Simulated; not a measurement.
# Bi2P2O8, r2SCAN: a self-consistent calculation at fixed positions

Program: an electronic-structure code (development build), plane waves with its own PAW datasets. The cell is a slab in vacuum. It was generated, and needn't be a real material.

## Input

Lengths are in Å, energies in eV and positions fractional. Keys for the starting density, mixing and convergence are left out.

```yaml
crystal:
  lattice:
    - [4.741964, 0.0, 0.0]
    - [-0.54203, 4.916138, 0.0]
    - [0.0, 0.0, 22.90546972]
  atoms:
    - { symbol: Bi, position: [0.181061, 0.157702, 0.58378968] }
    - { symbol: Bi, position: [0.851125, 0.879047, 0.41976302] }
    - { symbol: P, position: [0.327367, 0.301135, 0.4257253] }
    - { symbol: P, position: [0.668056, 0.678096, 0.5764959] }
    - { symbol: O, position: [0.127984, 0.239624, 0.3710904] }
    - { symbol: O, position: [0.901004, 0.752972, 0.53029926] }
    - { symbol: O, position: [0.285149, 0.106608, 0.47808208] }
    - { symbol: O, position: [0.797757, 0.878672, 0.6289096] }
    - { symbol: O, position: [0.27105, 0.621863, 0.43903421] }
    - { symbol: O, position: [0.721782, 0.354189, 0.59761967] }
    - { symbol: O, position: [0.628825, 0.282812, 0.41186956] }
    - { symbol: O, position: [0.388603, 0.712171, 0.55644547] }
kpoints:
  mp_grid: { grid: [4, 4, 1], shift: [0.0, 0.0, 0.0] }
magnetization:
  spin_polarized: false
scf:
  occupations: { method: gaussian, width: 0.0203 }
  lower_state_search: "off"
hamiltonian:
  pseudopotentials: { kind: paw }
  xc: r2scan
efield:
  axis: 3
  dipole_correction: true
  amplitude: -0.245
basis:
  ecutwfc: 500
```

## Result

- Free energy: -30887.7432 eV per cell, -2573.9786 eV per atom (its zero depends on the PAW datasets)
- Energy extrapolated to zero smearing: -30887.7432 eV per cell
- Valence electrons: 88
- k-points at the start of the run: 10
- Spin: not polarised

Electrons near each atom are the smooth valence density's integral over a sphere (radii in Å: Bi 1.40, P 1.39, O 0.95). The spheres may overlap, only waves up to 11 Å⁻¹ are summed, and the values aren't ionic charges.

| Atom | Electrons |
|---|---|
| Bi 1 | 12.32 |
| Bi 2 | 12.36 |
| P 3 | 9.41 |
| P 4 | 9.18 |
| O 5 | 5.81 |
| O 6 | 5.87 |
| O 7 | 5.87 |
| O 8 | 5.77 |
| O 9 | 5.74 |
| O 10 | 5.69 |
| O 11 | 5.96 |
| O 12 | 5.98 |

Long-wave Fourier components of the smooth valence density, as its integral over the cell times exp(-iG·r), in electrons:

| h k l | d, Å | Re | Im |
|---|---|---|---|
| 0 0 1 | 22.905 | -75.5 | 0.85 |
| 0 0 2 | 11.453 | 43.8 | -1.06 |
| 0 0 3 | 7.635 | -6.40 | 0.43 |
| 0 0 4 | 5.726 | -22.4 | 0.68 |
| 0 1 0 | 4.916 | 10.8 | -1.93 |
| 0 1 1 | 4.807 | -12.2 | 0.96 |
| 0 1 -1 | 4.807 | -5.48 | -0.67 |
| 1 0 0 | 4.713 | 7.23 | -1.48 |
| 1 0 1 | 4.617 | -8.56 | 1.46 |
| 1 0 -1 | 4.617 | -2.17 | 3.84 |
| 0 0 5 | 4.581 | 34.8 | -1.60 |
| 0 1 2 | 4.518 | 8.25 | 3.66 |
| 0 1 -2 | 4.518 | 0.28 | 4.76 |
| 1 0 2 | 4.359 | 4.25 | -3.98 |

This state isn't known to be the ground state.
